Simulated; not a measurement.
# Sc2Al2O2C3, PBE: a self-consistent calculation at fixed positions

Program: an electronic-structure code (development build), plane waves with its own PAW datasets. The cell is a crystal's, with a point defect. It was generated, and needn't be a real material.

## Input

Lengths are in Å, energies in eV and positions fractional. Keys for the starting density, mixing and convergence are left out.

```yaml
crystal:
  lattice:
    - [1.663149, 2.870418, -0.005288]
    - [-1.688784, 2.885218, 0.007386]
    - [-0.030483, -1.914816, 10.323696]
  atoms:
    - { symbol: Sc, position: [0.000362, 0.998449, 0.993148] }
    - { symbol: Sc, position: [0.478615, 0.530635, 0.503746] }
    - { symbol: Al, position: [0.773959, 0.724186, 0.225885] }
    - { symbol: Al, position: [0.266477, 0.274681, 0.783796] }
    - { symbol: O, position: [0.229136, 0.199143, 0.594947] }
    - { symbol: O, position: [0.785074, 0.799991, 0.404187] }
    - { symbol: C, position: [0.595032, 0.638128, 0.849915] }
    - { symbol: C, position: [0.373095, 0.390354, 0.14887] }
    - { symbol: C, position: [0.063984, 0.108467, 0.340081] }
kpoints:
  mp_grid: { grid: [6, 6, 2], shift: [0.5, 0.5, 0.0] }
magnetization:
  spin_polarized: false
scf:
  occupations: { method: fermi_dirac }
  lower_state_search: "off"
hamiltonian:
  pseudopotentials: { kind: paw }
  xc: pbe
basis:
  ecutwfc: 420
```

## Result

- Free energy: -7234.3469 eV per cell, -803.8163 eV per atom (its zero depends on the PAW datasets)
- Energy extrapolated to zero smearing: -7234.2929 eV per cell
- Valence electrons: 52
- k-points at the start of the run: 36
- Spin: not polarised

Electrons near each atom are the smooth valence density's integral over a sphere (radii in Å: Sc 1.40, Al 1.40, O 0.95, C 1.06). The spheres may overlap, only waves up to 11 Å⁻¹ are summed, and the values aren't ionic charges.

| Atom | Electrons |
|---|---|
| Sc 1 | 9.67 |
| Sc 2 | 10.01 |
| Al 3 | 3.21 |
| Al 4 | 2.84 |
| O 5 | 5.76 |
| O 6 | 5.74 |
| C 7 | 3.88 |
| C 8 | 3.76 |
| C 9 | 3.52 |

Long-wave Fourier components of the smooth valence density, as its integral over the cell times exp(-iG·r), in electrons:

| h k l | d, Å | Re | Im |
|---|---|---|---|
| 0 0 1 | 10.324 | -6.17 | -2.58 |
| 0 0 2 | 5.162 | 14.8 | 3.51 |
| 0 0 3 | 3.441 | -1.62 | 1.23 |
| 0 1 0 | 2.897 | 1.06 | 0.10 |
| 1 0 0 | 2.871 | 0.03 | -2.23 |
| 1 1 -1 | 2.865 | 1.56 | 1.80 |
| 0 1 -1 | 2.854 | 5.29 | 1.01 |
| 1 0 -1 | 2.840 | 5.15 | 3.42 |
| 1 1 0 | 2.830 | 5.15 | -1.93 |
| 0 1 1 | 2.728 | 8.08 | -1.13 |
| 1 0 1 | 2.698 | 9.56 | -0.93 |
| 1 1 -2 | 2.697 | 6.66 | -0.82 |
| 0 1 -2 | 2.625 | 9.99 | -0.85 |
| 1 0 -2 | 2.622 | 9.85 | -2.84 |

This state isn't known to be the ground state.
